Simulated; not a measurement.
# O, PBE: a self-consistent calculation at fixed positions

Program: an electronic-structure code (development build), plane waves with its own PAW datasets. The system is an isolated atom, molecule or cluster in a periodic box.

## Input

Lengths are in Å, energies in eV and positions fractional. Keys for the starting density, mixing and convergence are left out.

```yaml
crystal:
  lattice:
    - [7.958419, 0.0, 0.0]
    - [0.0, 9.024431, 0.0]
    - [0.0, 0.0, 5.89399]
  atoms:
    - { symbol: O, position: [0.051618, 0.381677, 0.306615] }
kpoints:
  mp_grid: { grid: [1, 1, 1], shift: [0.0, 0.0, 0.0] }
magnetization:
  spin_polarized: false
scf:
  occupations: { method: fermi_dirac }
  lower_state_search: "off"
hamiltonian:
  pseudopotentials: { kind: paw }
  xc: pbe
basis:
  ecutwfc: 420
```

## Result

- Free energy: -560.3341 eV per cell, -560.3341 eV per atom (its zero depends on the PAW datasets)
- Energy extrapolated to zero smearing: -560.1431 eV per cell
- Valence electrons: 6
- k-points at the start of the run: 1
- Spin: not polarised

Electrons near each atom are the smooth valence density's integral over a sphere (radii in Å: O 0.95). The spheres may overlap, only waves up to 11 Å⁻¹ are summed, and the values aren't ionic charges.

| Atom | Electrons |
|---|---|
| O 1 | 5.00 |

Long-wave Fourier components of the smooth valence density, as its integral over the cell times exp(-iG·r), in electrons:

| h k l | d, Å | Re | Im |
|---|---|---|---|
| 0 1 0 | 9.024 | -4.23 | -3.89 |
| 1 0 0 | 7.958 | 5.38 | -1.81 |
| 1 1 0 | 5.969 | -4.97 | -2.21 |
| 1 -1 0 | 5.969 | -2.62 | 4.76 |
| 0 0 1 | 5.894 | -1.89 | -5.09 |
| 0 1 1 | 4.935 | -1.97 | 4.82 |
| 0 1 -1 | 4.935 | 4.64 | -2.36 |
| 1 0 1 | 4.737 | -3.23 | -4.00 |
| 1 0 -1 | 4.737 | -0.16 | 5.14 |
| 0 2 0 | 4.512 | 0.42 | 5.05 |
| 1 1 1 | 4.194 | -0.31 | 4.93 |
| 1 1 -1 | 4.194 | 3.46 | -3.53 |
| 1 -1 1 | 4.194 | 4.89 | 0.72 |
| 1 -1 -1 | 4.194 | -3.23 | -3.74 |

This state isn't known to be the ground state.
